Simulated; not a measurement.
# Au8Mg2Sc4, a composed functional: a self-consistent calculation at fixed positions

Program: an electronic-structure code (development build), plane waves with its own PAW datasets. The cell is a known structure type with other elements put in, at an estimated volume. It was generated, and needn't be a real material.

## Input

Lengths are in Å, energies in eV and positions fractional. Keys for the starting density, mixing and convergence are left out.

```yaml
crystal:
  lattice:
    - [0.0, 5.21234, 5.21234]
    - [5.21234, 0.0, 5.21234]
    - [5.21234, 5.21234, 0.0]
  atoms:
    - { symbol: Au, position: [0.383, 0.383, 0.383] }
    - { symbol: Au, position: [0.399, 0.867, 0.867] }
    - { symbol: Au, position: [0.383, 0.383, 0.851] }
    - { symbol: Au, position: [0.867, 0.399, 0.867] }
    - { symbol: Au, position: [0.851, 0.383, 0.383] }
    - { symbol: Au, position: [0.867, 0.867, 0.867] }
    - { symbol: Au, position: [0.383, 0.851, 0.383] }
    - { symbol: Au, position: [0.867, 0.867, 0.399] }
    - { symbol: Mg, position: [0.0, 0.0, 0.0] }
    - { symbol: Mg, position: [0.25, 0.25, 0.25] }
    - { symbol: Sc, position: [0.625, 0.625, 0.625] }
    - { symbol: Sc, position: [0.125, 0.625, 0.625] }
    - { symbol: Sc, position: [0.625, 0.625, 0.125] }
    - { symbol: Sc, position: [0.625, 0.125, 0.625] }
kpoints:
  mp_grid: { grid: [3, 3, 3], shift: [0.0, 0.0, 0.0] }
magnetization:
  spin_polarized: false
scf:
  occupations: { method: fermi_dirac }
  lower_state_search: "off"
hamiltonian:
  pseudopotentials: { kind: paw }
  xc: { exchange: { rpbe: 0.69, pbe: 0.31 }, correlation: pbe }
basis:
  ecutwfc: 420
```

## Result

- Free energy: -117677.3430 eV per cell, -8405.5245 eV per atom (its zero depends on the PAW datasets)
- Energy extrapolated to zero smearing: -117677.1636 eV per cell
- Valence electrons: 216
- k-points at the start of the run: 4
- Spin: not polarised

Electrons near each atom are the smooth valence density's integral over a sphere (radii in Å: Au 1.40, Mg 1.40, Sc 1.40). The spheres may overlap, only waves up to 11 Å⁻¹ are summed, and the values aren't ionic charges.

| Atom | Electrons |
|---|---|
| Au 1 | 18.08 |
| Au 2 | 18.08 |
| Au 3 | 18.08 |
| Au 4 | 18.08 |
| Au 5 | 18.08 |
| Au 6 | 18.08 |
| Au 7 | 18.08 |
| Au 8 | 18.08 |
| Mg 9 | 9.58 |
| Mg 10 | 9.58 |
| Sc 11 | 10.15 |
| Sc 12 | 10.15 |
| Sc 13 | 10.15 |
| Sc 14 | 10.15 |

Long-wave Fourier components of the smooth valence density, as its integral over the cell times exp(-iG·r), in electrons:

| h k l | d, Å | Re | Im |
|---|---|---|---|
| 0 1 0 | 6.019 | -11.4 | 11.4 |
| 1 0 0 | 6.019 | -11.4 | 11.4 |
| 0 0 1 | 6.019 | -11.4 | 11.4 |
| 1 1 1 | 6.019 | -11.4 | -11.4 |
| 1 1 2 | 3.686 | 16.6 | 0.00 |
| 1 2 1 | 3.686 | 16.6 | 0.00 |
| 1 -1 0 | 3.686 | 16.6 | 0.00 |
| 2 1 1 | 3.686 | 16.6 | 0.00 |
| 0 1 -1 | 3.686 | 16.6 | 0.00 |
| 1 0 -1 | 3.686 | 16.6 | 0.00 |
| 0 2 1 | 3.143 | 14.7 | 14.7 |
| 2 0 1 | 3.143 | 14.7 | 14.7 |
| 1 2 0 | 3.143 | 14.7 | 14.7 |
| 1 2 2 | 3.143 | 14.7 | -14.7 |

This state isn't known to be the ground state.
